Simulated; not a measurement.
# SmBa2SbO6, PBE: a self-consistent calculation at fixed positions

Program: an electronic-structure code (development build), plane waves with its own PAW datasets. The cell is strained, with displaced atoms. It was generated, and needn't be a real material.

## Input

Lengths are in Å, energies in eV and positions fractional. Keys for the starting density, mixing and convergence are left out.

```yaml
crystal:
  lattice:
    - [-0.062811, 4.223316, 4.291994]
    - [4.117815, 0.02132, 4.207863]
    - [4.153217, 4.174588, -0.014082]
  atoms:
    - { symbol: Sm, position: [0.497214, 0.524495, 0.48936] }
    - { symbol: Ba, position: [0.229657, 0.274332, 0.223522] }
    - { symbol: Ba, position: [0.726479, 0.814854, 0.705068] }
    - { symbol: Sb, position: [0.024715, 0.014191, 0.995972] }
    - { symbol: O, position: [0.756654, 0.246876, 0.243177] }
    - { symbol: O, position: [0.235545, 0.767407, 0.232904] }
    - { symbol: O, position: [0.294411, 0.7249, 0.775326] }
    - { symbol: O, position: [0.814513, 0.20198, 0.777864] }
    - { symbol: O, position: [0.233296, 0.215488, 0.8239] }
    - { symbol: O, position: [0.755491, 0.747481, 0.283835] }
kpoints:
  mp_grid: { grid: [4, 4, 4], shift: [0.0, 0.0, 0.5] }
magnetization:
  spin_polarized: false
scf:
  occupations: { method: fermi_dirac }
  lower_state_search: "off"
hamiltonian:
  pseudopotentials: { kind: paw }
  xc: pbe
basis:
  ecutwfc: 420
```

## Result

- Free energy: -30036.3108 eV per cell, -3003.6311 eV per atom (its zero depends on the PAW datasets)
- Energy extrapolated to zero smearing: -30035.9038 eV per cell
- Valence electrons: 87
- k-points at the start of the run: 32
- Spin: not polarised

Electrons near each atom are the smooth valence density's integral over a sphere (radii in Å: Sm 1.40, Ba 1.40, Sb 1.40, O 0.95). The spheres may overlap, only waves up to 11 Å⁻¹ are summed, and the values aren't ionic charges.

| Atom | Electrons |
|---|---|
| Sm 1 | 14.22 |
| Ba 2 | 7.41 |
| Ba 3 | 7.43 |
| Sb 4 | 14.65 |
| O 5 | 5.74 |
| O 6 | 5.81 |
| O 7 | 5.74 |
| O 8 | 5.80 |
| O 9 | 5.90 |
| O 10 | 5.70 |

Long-wave Fourier components of the smooth valence density, as its integral over the cell times exp(-iG·r), in electrons:

| h k l | d, Å | Re | Im |
|---|---|---|---|
| 1 0 0 | 4.929 | 1.32 | -2.16 |
| 0 0 1 | 4.854 | 2.71 | -1.27 |
| 1 1 1 | 4.832 | 2.58 | -2.20 |
| 0 1 0 | 4.800 | 3.64 | 0.67 |
| 1 1 0 | 4.256 | 21.7 | -5.61 |
| 1 0 1 | 4.188 | 22.2 | -7.92 |
| 0 1 1 | 4.166 | 21.3 | -3.06 |
| 1 0 -1 | 3.012 | 15.8 | -6.08 |
| 2 1 1 | 3.010 | 15.0 | -1.18 |
| 1 -1 0 | 2.963 | 15.7 | 7.14 |
| 0 1 -1 | 2.961 | 15.2 | -9.77 |
| 1 1 2 | 2.944 | 14.1 | -1.46 |
| 1 2 1 | 2.943 | 14.0 | -4.77 |
| 2 1 0 | 2.587 | -1.76 | -2.66 |

This state isn't known to be the ground state.
